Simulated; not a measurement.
# Ir2Cu2Se10K2, PBE: a self-consistent calculation at fixed positions

Program: an electronic-structure code (development build), plane waves with its own PAW datasets. The cell is a known structure type with other elements put in, then strained and with its atoms displaced. It was generated, and needn't be a real material.

## Input

Lengths are in Å, energies in eV and positions fractional. Keys for the starting density, mixing and convergence are left out.

```yaml
crystal:
  lattice:
    - [5.901476, -0.025243, -0.08205]
    - [-0.029856, 7.312176, 0.004402]
    - [-1.945242, 0.01307, 8.609512]
  atoms:
    - { symbol: Ir, position: [0.507275, 0.986716, 0.512421] }
    - { symbol: Ir, position: [0.494221, 0.489022, 0.510918] }
    - { symbol: Cu, position: [0.123783, 0.266301, 0.60845] }
    - { symbol: Cu, position: [0.854083, 0.75738, 0.372545] }
    - { symbol: Se, position: [0.729716, 0.236926, 0.584331] }
    - { symbol: Se, position: [0.236989, 0.773995, 0.396802] }
    - { symbol: Se, position: [0.702552, 0.232741, 0.918016] }
    - { symbol: Se, position: [0.289468, 0.710939, 0.112157] }
    - { symbol: Se, position: [0.067085, 0.73006, 0.677336] }
    - { symbol: Se, position: [0.95989, 0.246489, 0.339396] }
    - { symbol: Se, position: [0.299612, 0.958323, 0.699584] }
    - { symbol: Se, position: [0.708567, 0.503088, 0.307252] }
    - { symbol: Se, position: [0.660537, 0.974666, 0.282052] }
    - { symbol: Se, position: [0.352862, 0.514901, 0.726558] }
    - { symbol: K, position: [0.305692, 0.249329, 0.011924] }
    - { symbol: K, position: [0.761507, 0.737522, 0.915586] }
kpoints:
  mp_grid: { grid: [3, 3, 2], shift: [0.5, 0.0, 0.5] }
magnetization:
  spin_polarized: false
scf:
  occupations: { method: gaussian, width: 0.1001 }
  lower_state_search: "off"
hamiltonian:
  pseudopotentials: { kind: paw }
  xc: pbe
basis:
  ecutwfc: 420
```

## Result

- Free energy: -94885.5550 eV per cell, -5930.3472 eV per atom (its zero depends on the PAW datasets)
- Energy extrapolated to zero smearing: -94885.5354 eV per cell
- Valence electrons: 250
- k-points at the start of the run: 9
- Spin: not polarised

Electrons near each atom are the smooth valence density's integral over a sphere (radii in Å: Ir 1.40, Cu 1.40, Se 1.40, K 1.40). The spheres may overlap, only waves up to 11 Å⁻¹ are summed, and the values aren't ionic charges.

| Atom | Electrons |
|---|---|
| Ir 1 | 16.44 |
| Ir 2 | 16.19 |
| Cu 3 | 18.75 |
| Cu 4 | 19.58 |
| Se 5 | 15.45 |
| Se 6 | 15.34 |
| Se 7 | 14.88 |
| Se 8 | 14.86 |
| Se 9 | 15.40 |
| Se 10 | 15.02 |
| Se 11 | 15.53 |
| Se 12 | 15.43 |
| Se 13 | 15.41 |
| Se 14 | 15.43 |
| K 15 | 7.90 |
| K 16 | 7.85 |

Long-wave Fourier components of the smooth valence density, as its integral over the cell times exp(-iG·r), in electrons:

| h k l | d, Å | Re | Im |
|---|---|---|---|
| 0 0 1 | 8.582 | -73.4 | 1.53 |
| 0 1 0 | 7.312 | -2.32 | 7.41 |
| 1 0 0 | 5.738 | -13.8 | 0.62 |
| 0 1 1 | 5.569 | 20.8 | -3.99 |
| 0 1 -1 | 5.563 | -26.6 | 1.47 |
| 1 0 -1 | 5.388 | -41.8 | 3.61 |
| 1 -1 0 | 4.532 | -25.3 | 2.79 |
| 1 1 0 | 4.497 | 22.9 | 3.87 |
| 1 -1 -1 | 4.354 | -8.54 | -0.17 |
| 1 0 1 | 4.325 | 31.9 | -5.16 |
| 1 1 -1 | 4.321 | 13.5 | 3.06 |
| 0 0 2 | 4.291 | -1.21 | 4.40 |
| 1 0 -2 | 3.902 | 38.0 | -3.00 |
| 1 -1 1 | 3.732 | 8.27 | -0.73 |

This state isn't known to be the ground state.
